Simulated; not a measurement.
# Cu2Sc2O4, PBE +U: a self-consistent calculation at fixed positions

Program: an electronic-structure code (development build), plane waves with its own PAW datasets. The cell matches entry 4000163 of the Crystallography Open Database, at 1.046 times its volume per atom.

## Input

Lengths are in Å, energies in eV and positions fractional. Keys for the starting density, mixing and convergence are left out.

```yaml
crystal:
  lattice:
    - [3.26778611, 0.0, 0.0]
    - [-1.63389306, 2.82998663, 0.0]
    - [0.0, 0.0, 11.57719495]
  atoms:
    - { symbol: Cu, position: [0.3333, 0.6667, 0.25] }
    - { symbol: Cu, position: [0.6666, 0.3333, 0.75] }
    - { symbol: Sc, position: [0.0, 0.0, 0.0] }
    - { symbol: Sc, position: [0.0, 0.0, 0.5] }
    - { symbol: O, position: [0.3333, 0.6667, 0.08955] }
    - { symbol: O, position: [0.6666, 0.3333, 0.58955] }
    - { symbol: O, position: [0.3333, 0.6667, 0.41045] }
    - { symbol: O, position: [0.6667, 0.3334, 0.91045] }
kpoints:
  mp_grid: { grid: [6, 6, 2], shift: [0.0, 0.0, 0.0] }
magnetization:
  spin_polarized: false
scf:
  occupations: { method: fermi_dirac, width: 0.0144 }
hamiltonian:
  pseudopotentials: { kind: paw }
  xc: pbe
  hubbard:
    projectors: all-electron-ortho-atomic
    sites: [{ species: Cu, l: d, u: 2.14, j: 0.6 }]
basis:
  ecutwfc: 420
```

## Result

- Free energy: -19800.2686 eV per cell, -2475.0336 eV per atom (its zero depends on the PAW datasets)
- Energy extrapolated to zero smearing: -19800.2686 eV per cell
- Valence electrons: 84
- k-points at the start of the run: 40
- Spin: not polarised

Electrons near each atom are the smooth valence density's integral over a sphere (radii in Å: Cu 1.40, Sc 1.40, O 0.95). The spheres may overlap, only waves up to 11 Å⁻¹ are summed, and the values aren't ionic charges.

| Atom | Electrons |
|---|---|
| Cu 1 | 18.87 |
| Cu 2 | 18.87 |
| Sc 3 | 9.84 |
| Sc 4 | 9.83 |
| O 5 | 5.73 |
| O 6 | 5.73 |
| O 7 | 5.73 |
| O 8 | 5.73 |

Eigenvalues of the Hubbard occupation matrices (for one spin):

- Cu 1 3d: 0.86 0.99 0.99 1.00 1.00
- Cu 2 3d: 0.86 0.99 0.99 1.00 1.00

Long-wave Fourier components of the smooth valence density, as its integral over the cell times exp(-iG·r), in electrons:

| h k l | d, Å | Re | Im |
|---|---|---|---|
| 0 0 2 | 5.789 | -7.13 | 0.00 |
| 0 0 4 | 2.894 | 29.9 | 0.00 |
| 0 1 0 | 2.830 | -10.9 | 0.00 |
| 1 -1 0 | 2.830 | -10.9 | -0.01 |
| 1 0 0 | 2.830 | -10.9 | -0.01 |
| 0 1 1 | 2.749 | 32.0 | 0.00 |
| 0 1 -1 | 2.749 | -32.0 | 0.00 |
| 1 -1 1 | 2.749 | 32.0 | 0.01 |
| 1 -1 -1 | 2.749 | -32.0 | -0.01 |
| 1 0 1 | 2.749 | -32.0 | -0.01 |
| 1 0 -1 | 2.749 | 32.0 | 0.01 |
| 0 1 2 | 2.542 | 20.7 | 0.00 |
| 0 1 -2 | 2.542 | 20.7 | 0.00 |
| 1 -1 2 | 2.542 | 20.7 | 0.00 |

This state isn't known to be the ground state.
